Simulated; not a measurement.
# Pb2Ag2Zn2O2, a composed functional: a self-consistent calculation at fixed positions

Program: an electronic-structure code (development build), plane waves with its own PAW datasets. The cell is a known structure type with other elements put in, then strained and with its atoms displaced. It was generated, and needn't be a real material.

## Input

Lengths are in Å, energies in eV and positions fractional. Keys for the starting density, mixing and convergence are left out.

```yaml
crystal:
  lattice:
    - [3.621481, -0.001616, 0.002757]
    - [-0.001616, 3.617186, -0.001928]
    - [0.007667, -0.005362, 10.094913]
  atoms:
    - { symbol: Pb, position: [0.306303, 0.30348, 0.902173] }
    - { symbol: Pb, position: [0.750228, 0.743025, 0.092437] }
    - { symbol: Ag, position: [0.244098, 0.186628, 0.357422] }
    - { symbol: Ag, position: [0.69136, 0.730215, 0.655979] }
    - { symbol: Zn, position: [0.161232, 0.229587, 0.607113] }
    - { symbol: Zn, position: [0.741195, 0.780772, 0.413132] }
    - { symbol: O, position: [0.766603, 0.267962, 0.021587] }
    - { symbol: O, position: [0.237211, 0.761773, 0.992409] }
kpoints:
  mp_grid: { grid: [5, 5, 2], shift: [0.5, 0.0, 0.0] }
magnetization:
  spin_polarized: false
scf:
  occupations: { method: fermi_dirac, width: 0.1078 }
  lower_state_search: "off"
hamiltonian:
  pseudopotentials: { kind: paw }
  xc: { exchange: r2scan, correlation: pbesol }
basis:
  ecutwfc: 500
```

## Result

- Free energy: -46889.4957 eV per cell, -5861.1870 eV per atom (its zero depends on the PAW datasets)
- Energy extrapolated to zero smearing: -46889.4698 eV per cell
- Valence electrons: 102
- k-points at the start of the run: 26
- Spin: not polarised

Electrons near each atom are the smooth valence density's integral over a sphere (radii in Å: Pb 1.40, Ag 1.40, Zn 1.40, O 0.95). The spheres may overlap, only waves up to 11 Å⁻¹ are summed, and the values aren't ionic charges.

| Atom | Electrons |
|---|---|
| Pb 1 | 12.59 |
| Pb 2 | 12.85 |
| Ag 3 | 18.18 |
| Ag 4 | 18.22 |
| Zn 5 | 11.30 |
| Zn 6 | 11.38 |
| O 7 | 6.07 |
| O 8 | 6.05 |

Long-wave Fourier components of the smooth valence density, as its integral over the cell times exp(-iG·r), in electrons:

| h k l | d, Å | Re | Im |
|---|---|---|---|
| 0 0 1 | 10.095 | -7.26 | 1.95 |
| 0 0 2 | 5.047 | 15.8 | -0.79 |
| 1 0 0 | 3.622 | -2.33 | 1.01 |
| 0 1 0 | 3.617 | 3.32 | 1.43 |
| 1 0 1 | 3.410 | -4.02 | -2.73 |
| 1 0 -1 | 3.407 | -0.70 | 3.27 |
| 0 1 -1 | 3.406 | -5.00 | 7.44 |
| 0 1 1 | 3.404 | -10.0 | -6.76 |
| 0 0 3 | 3.365 | 35.3 | -5.55 |
| 1 0 2 | 2.945 | 26.1 | -1.62 |
| 0 1 -2 | 2.942 | -19.7 | -4.27 |
| 1 0 -2 | 2.940 | -21.3 | 3.61 |
| 0 1 2 | 2.939 | 18.6 | 5.21 |
| 1 -1 0 | 2.560 | 39.9 | 2.77 |

This state isn't known to be the ground state.
